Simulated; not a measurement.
# NbF6Li2, PBE: a self-consistent calculation at fixed positions

Program: an electronic-structure code (development build), plane waves with its own PAW datasets. The cell is strained, with displaced atoms. It was generated, and needn't be a real material.

## Input

Lengths are in Å, energies in eV and positions fractional. Keys for the starting density, mixing and convergence are left out.

```yaml
crystal:
  lattice:
    - [2.43931, 4.2757, 0.021145]
    - [-2.460485, 4.287926, -0.012577]
    - [0.03137, 0.004602, 4.617457]
  atoms:
    - { symbol: Nb, position: [0.024781, 0.026486, 0.95715] }
    - { symbol: F, position: [0.338903, 0.681719, 0.270203] }
    - { symbol: F, position: [0.004534, 0.360438, 0.185295] }
    - { symbol: F, position: [0.691238, 0.973582, 0.237148] }
    - { symbol: F, position: [0.978862, 0.693953, 0.723801] }
    - { symbol: F, position: [0.676995, 0.363654, 0.782141] }
    - { symbol: F, position: [0.308378, 0.025065, 0.752162] }
    - { symbol: Li, position: [0.310883, 0.415073, 0.513818] }
    - { symbol: Li, position: [0.683563, 0.674866, 0.510156] }
kpoints:
  mp_grid: { grid: [4, 4, 4], shift: [0.5, 0.0, 0.0] }
magnetization:
  spin_polarized: false
scf:
  occupations: { method: fermi_dirac }
  lower_state_search: "off"
hamiltonian:
  pseudopotentials: { kind: paw }
  xc: pbe
basis:
  ecutwfc: 420
```

## Result

- Free energy: -9819.8036 eV per cell, -1091.0893 eV per atom (its zero depends on the PAW datasets)
- Energy extrapolated to zero smearing: -9819.7039 eV per cell
- Valence electrons: 61
- k-points at the start of the run: 32
- Spin: not polarised

Electrons near each atom are the smooth valence density's integral over a sphere (radii in Å: Nb 1.40, F 0.96, Li 1.40). The spheres may overlap, only waves up to 11 Å⁻¹ are summed, and the values aren't ionic charges.

| Atom | Electrons |
|---|---|
| Nb 1 | 12.54 |
| F 2 | 6.74 |
| F 3 | 6.76 |
| F 4 | 6.71 |
| F 5 | 6.78 |
| F 6 | 6.80 |
| F 7 | 6.91 |
| Li 8 | 3.82 |
| Li 9 | 3.78 |

Long-wave Fourier components of the smooth valence density, as its integral over the cell times exp(-iG·r), in electrons:

| h k l | d, Å | Re | Im |
|---|---|---|---|
| 0 0 1 | 4.617 | 7.02 | 2.91 |
| 1 1 0 | 4.282 | 5.61 | -3.77 |
| 0 1 0 | 4.262 | 5.27 | 1.57 |
| 1 0 0 | 4.244 | 8.93 | -0.34 |
| 0 1 -1 | 3.149 | 5.91 | -7.59 |
| 1 0 1 | 3.145 | 9.25 | 3.47 |
| 1 1 1 | 3.143 | 8.88 | -2.57 |
| 1 1 -1 | 3.136 | 4.84 | -7.29 |
| 0 1 1 | 3.115 | 10.1 | -4.22 |
| 1 0 -1 | 3.104 | 8.85 | -1.96 |
| 1 2 0 | 2.472 | -8.26 | -1.18 |
| 2 1 0 | 2.461 | -8.20 | -1.99 |
| 1 -1 0 | 2.450 | -2.23 | -0.31 |
| 0 0 2 | 2.309 | -18.0 | -0.45 |

This state isn't known to be the ground state.
